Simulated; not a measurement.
# Ba2Br2F2, a composed functional: a self-consistent calculation at fixed positions

Program: an electronic-structure code (development build), plane waves with its own PAW datasets. The cell matches entry 9011174 of the Crystallography Open Database, at 0.996 times its volume per atom.

## Input

Lengths are in Å, energies in eV and positions fractional. Keys for the starting density, mixing and convergence are left out.

```yaml
crystal:
  lattice:
    - [4.501356, 0.0, 0.0]
    - [0.0, 4.501356, 0.0]
    - [0.0, 0.0, 7.430033]
  atoms:
    - { symbol: Ba, position: [0.25, 0.25, 0.1911] }
    - { symbol: Ba, position: [0.75, 0.75, 0.8089] }
    - { symbol: Br, position: [0.25, 0.25, 0.6497] }
    - { symbol: Br, position: [0.75, 0.75, 0.3503] }
    - { symbol: F, position: [0.75, 0.25, 0.0] }
    - { symbol: F, position: [0.25, 0.75, 0.0] }
kpoints:
  mp_grid: { grid: [4, 4, 3], shift: [0.5, 0.5, 0.0] }
magnetization:
  spin_polarized: false
scf:
  occupations: { method: fermi_dirac }
  lower_state_search: "off"
hamiltonian:
  pseudopotentials: { kind: paw }
  xc: { exchange: { pbe: 0.23, slater: 0.77 }, correlation: lda }
basis:
  ecutwfc: 420
```

## Result

- Free energy: -18725.8602 eV per cell, -3120.9767 eV per atom (its zero depends on the PAW datasets)
- Energy extrapolated to zero smearing: -18725.8602 eV per cell
- Valence electrons: 48
- k-points at the start of the run: 6
- Spin: not polarised

Electrons near each atom are the smooth valence density's integral over a sphere (radii in Å: Ba 1.40, Br 1.40, F 0.96). The spheres may overlap, only waves up to 11 Å⁻¹ are summed, and the values aren't ionic charges.

| Atom | Electrons |
|---|---|
| Ba 1 | 7.34 |
| Ba 2 | 7.34 |
| Br 3 | 6.11 |
| Br 4 | 6.11 |
| F 5 | 6.69 |
| F 6 | 6.69 |

Long-wave Fourier components of the smooth valence density, as its integral over the cell times exp(-iG·r), in electrons:

| h k l | d, Å | Re | Im |
|---|---|---|---|
| 0 0 1 | 7.430 | 12.2 | 0.00 |
| 0 1 1 | 3.850 | -2.51 | 0.00 |
| 0 1 -1 | 3.850 | 2.51 | 0.00 |
| 1 0 1 | 3.850 | -2.51 | 0.00 |
| 1 0 -1 | 3.850 | 2.51 | 0.00 |
| 0 0 2 | 3.715 | 2.65 | 0.00 |
| 1 1 0 | 3.183 | -2.67 | 0.00 |
| 1 -1 0 | 3.183 | 2.67 | 0.00 |
| 1 1 1 | 2.926 | 11.8 | 0.00 |
| 1 1 -1 | 2.926 | 11.8 | 0.00 |
| 1 -1 1 | 2.926 | -11.8 | 0.00 |
| 1 -1 -1 | 2.926 | -11.8 | 0.00 |
| 0 1 2 | 2.865 | -9.29 | 0.00 |
| 0 1 -2 | 2.865 | 9.29 | 0.00 |

This state isn't known to be the ground state.
